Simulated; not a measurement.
# K2Sb2O6, r2SCAN: a self-consistent calculation at fixed positions

Program: an electronic-structure code (development build), plane waves with its own PAW datasets. The cell matches entry 1010566 of the Crystallography Open Database, at 1.000 times its volume per atom.

## Input

Lengths are in Å, energies in eV and positions fractional. Keys for the starting density, mixing and convergence are left out.

```yaml
crystal:
  lattice:
    - [6.81390076, 0.0, 0.0]
    - [4.70502147, 4.92868822, 0.0]
    - [4.70502147, 2.01317068, 4.49879448]
  atoms:
    - { symbol: K, position: [0.356, 0.356, 0.356] }
    - { symbol: K, position: [0.644, 0.644, 0.644] }
    - { symbol: Sb, position: [0.161, 0.161, 0.161] }
    - { symbol: Sb, position: [0.839, 0.839, 0.839] }
    - { symbol: O, position: [0.52, 0.91, 0.23] }
    - { symbol: O, position: [0.23, 0.52, 0.91] }
    - { symbol: O, position: [0.91, 0.23, 0.52] }
    - { symbol: O, position: [0.48, 0.09, 0.77] }
    - { symbol: O, position: [0.77, 0.48, 0.09] }
    - { symbol: O, position: [0.09, 0.77, 0.48] }
kpoints:
  mp_grid: { grid: [4, 4, 4], shift: [0.5, 0.5, 0.5] }
magnetization:
  spin_polarized: false
scf:
  occupations: { method: fermi_dirac }
  lower_state_search: "off"
hamiltonian:
  pseudopotentials: { kind: paw }
  xc: r2scan
basis:
  ecutwfc: 500
```

## Result

- Free energy: -19494.5488 eV per cell, -1949.4549 eV per atom (its zero depends on the PAW datasets)
- Energy extrapolated to zero smearing: -19494.5488 eV per cell
- Valence electrons: 84
- k-points at the start of the run: 12
- Spin: not polarised

Electrons near each atom are the smooth valence density's integral over a sphere (radii in Å: K 1.40, Sb 1.40, O 0.95). The spheres may overlap, only waves up to 11 Å⁻¹ are summed, and the values aren't ionic charges.

| Atom | Electrons |
|---|---|
| K 1 | 7.93 |
| K 2 | 7.93 |
| Sb 3 | 13.76 |
| Sb 4 | 13.76 |
| O 5 | 5.76 |
| O 6 | 5.76 |
| O 7 | 5.76 |
| O 8 | 5.76 |
| O 9 | 5.76 |
| O 10 | 5.76 |

Long-wave Fourier components of the smooth valence density, as its integral over the cell times exp(-iG·r), in electrons:

| h k l | d, Å | Re | Im |
|---|---|---|---|
| 1 1 1 | 6.070 | -29.8 | 0.00 |
| 1 0 0 | 4.499 | 3.18 | 0.00 |
| 0 0 1 | 4.499 | 3.18 | 0.00 |
| 0 1 0 | 4.499 | 3.18 | 0.00 |
| 0 1 1 | 4.136 | -15.2 | 0.00 |
| 1 0 1 | 4.136 | -15.2 | 0.00 |
| 1 1 0 | 4.136 | -15.2 | 0.00 |
| 2 1 1 | 3.251 | -18.1 | 0.00 |
| 1 1 2 | 3.251 | -18.1 | 0.00 |
| 1 2 1 | 3.251 | -18.1 | 0.00 |
| 2 2 2 | 3.035 | 12.1 | 0.00 |
| 1 2 2 | 2.866 | 10.1 | 0.00 |
| 2 1 2 | 2.866 | 10.1 | 0.00 |
| 2 2 1 | 2.866 | 10.1 | 0.00 |

This state isn't known to be the ground state.
